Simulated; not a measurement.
# MgAlF5, r2SCAN: a self-consistent calculation at fixed positions

Program: an electronic-structure code (development build), plane waves with its own PAW datasets. The cell is strained, with displaced atoms. It was generated, and needn't be a real material.

## Input

Lengths are in Å, energies in eV and positions fractional. Keys for the starting density, mixing and convergence are left out.

```yaml
crystal:
  lattice:
    - [0.009896, 0.000411, 3.662117]
    - [3.675193, -3.145717, 1.840853]
    - [3.710761, 3.199682, -1.820553]
  atoms:
    - { symbol: Mg, position: [0.018012, 0.993218, 0.00144] }
    - { symbol: Al, position: [0.016783, 0.508088, 0.504422] }
    - { symbol: F, position: [0.030198, 0.726525, 0.739786] }
    - { symbol: F, position: [0.991993, 0.257455, 0.258526] }
    - { symbol: F, position: [0.550342, 0.48388, 0.51395] }
    - { symbol: F, position: [0.690011, 0.784732, 0.1956] }
    - { symbol: F, position: [0.288633, 0.226239, 0.789609] }
kpoints:
  mp_grid: { grid: [6, 4, 4], shift: [0.0, 0.0, 0.0] }
magnetization:
  spin_polarized: false
scf:
  occupations: { method: fermi_dirac, width: 0.0187 }
  lower_state_search: "off"
hamiltonian:
  pseudopotentials: { kind: paw }
  xc: r2scan
basis:
  ecutwfc: 500
```

## Result

- Free energy: -6527.2125 eV per cell, -932.4589 eV per atom (its zero depends on the PAW datasets)
- Energy extrapolated to zero smearing: -6527.2125 eV per cell
- Valence electrons: 48
- k-points at the start of the run: 52
- Spin: not polarised

Electrons near each atom are the smooth valence density's integral over a sphere (radii in Å: Mg 1.40, Al 1.40, F 0.96). The spheres may overlap, only waves up to 11 Å⁻¹ are summed, and the values aren't ionic charges.

| Atom | Electrons |
|---|---|
| Mg 1 | 9.17 |
| Al 2 | 4.78 |
| F 3 | 6.85 |
| F 4 | 6.81 |
| F 5 | 6.85 |
| F 6 | 6.78 |
| F 7 | 6.80 |

Long-wave Fourier components of the smooth valence density, as its integral over the cell times exp(-iG·r), in electrons:

| h k l | d, Å | Re | Im |
|---|---|---|---|
| 0 0 1 | 4.848 | 3.49 | 0.70 |
| 0 1 0 | 4.779 | 1.60 | -0.45 |
| 0 1 1 | 3.693 | 14.2 | -0.28 |
| 1 1 0 | 3.288 | 1.13 | -2.09 |
| 1 0 -1 | 3.274 | -1.33 | -2.14 |
| 0 1 -1 | 3.173 | 14.5 | 2.77 |
| 1 0 0 | 3.172 | 9.98 | -0.11 |
| 1 1 -1 | 3.171 | 11.4 | -0.01 |
| 0 0 2 | 2.424 | -6.32 | -1.85 |
| 1 1 1 | 2.421 | -11.7 | 0.72 |
| 1 0 -2 | 2.409 | -10.2 | 0.94 |
| 1 2 0 | 2.403 | -8.40 | 0.07 |
| 1 -1 -1 | 2.392 | -9.14 | 1.68 |
| 0 2 0 | 2.389 | -7.08 | 1.15 |

This state isn't known to be the ground state.
